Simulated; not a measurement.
# RbLuO2, PBE: a self-consistent calculation at fixed positions

Program: an electronic-structure code (development build), plane waves with its own PAW datasets. The cell matches entry 1528053 of the Crystallography Open Database, at 0.986 times its volume per atom.

## Input

Lengths are in Å, energies in eV and positions fractional. Keys for the starting density, mixing and convergence are left out.

```yaml
crystal:
  lattice:
    - [3.384343, 0.0, 0.0]
    - [-1.692172, 2.930931, 0.0]
    - [0.0, -1.953951, 6.353936]
  atoms:
    - { symbol: Rb, position: [0.0, 0.0, 0.0] }
    - { symbol: Lu, position: [0.5, 0.0, 0.5] }
    - { symbol: O, position: [0.223, 0.446, 0.669] }
    - { symbol: O, position: [0.777, 0.554, 0.331] }
kpoints:
  mp_grid: { grid: [6, 6, 3], shift: [0.0, 0.0, 0.0] }
magnetization:
  spin_polarized: false
scf:
  occupations: { method: tetrahedron }
  lower_state_search: "off"
hamiltonian:
  pseudopotentials: { kind: paw }
  xc: pbe
basis:
  ecutwfc: 420
```

## Result

- Free energy: -19140.1975 eV per cell, -4785.0494 eV per atom (its zero depends on the PAW datasets)
- Valence electrons: 46
- k-points at the start of the run: 34
- Spin: not polarised

Electrons near each atom are the smooth valence density's integral over a sphere (radii in Å: Rb 1.40, Lu 1.40, O 0.95). The spheres may overlap, only waves up to 11 Å⁻¹ are summed, and the values aren't ionic charges.

| Atom | Electrons |
|---|---|
| Rb 1 | 7.55 |
| Lu 2 | 23.22 |
| O 3 | 5.72 |
| O 4 | 5.72 |

Long-wave Fourier components of the smooth valence density, as its integral over the cell times exp(-iG·r), in electrons:

| h k l | d, Å | Re | Im |
|---|---|---|---|
| 0 0 1 | 6.354 | -20.9 | 0.00 |
| 0 0 2 | 3.177 | 17.2 | 0.00 |
| 0 1 -1 | 2.897 | -11.3 | 0.00 |
| 1 0 0 | 2.897 | -11.3 | 0.00 |
| 1 -1 0 | 2.897 | -11.3 | 0.00 |
| 1 0 -1 | 2.801 | 12.1 | 0.00 |
| 1 -1 1 | 2.801 | 12.1 | 0.00 |
| 0 1 0 | 2.801 | 12.1 | 0.00 |
| 0 1 -2 | 2.497 | 24.7 | 0.00 |
| 1 0 1 | 2.497 | 24.7 | 0.00 |
| 1 -1 -1 | 2.497 | 24.7 | 0.00 |
| 1 0 -2 | 2.324 | -6.29 | 0.00 |
| 1 -1 2 | 2.324 | -6.29 | 0.00 |
| 0 1 1 | 2.324 | -6.29 | 0.00 |

This state isn't known to be the ground state.
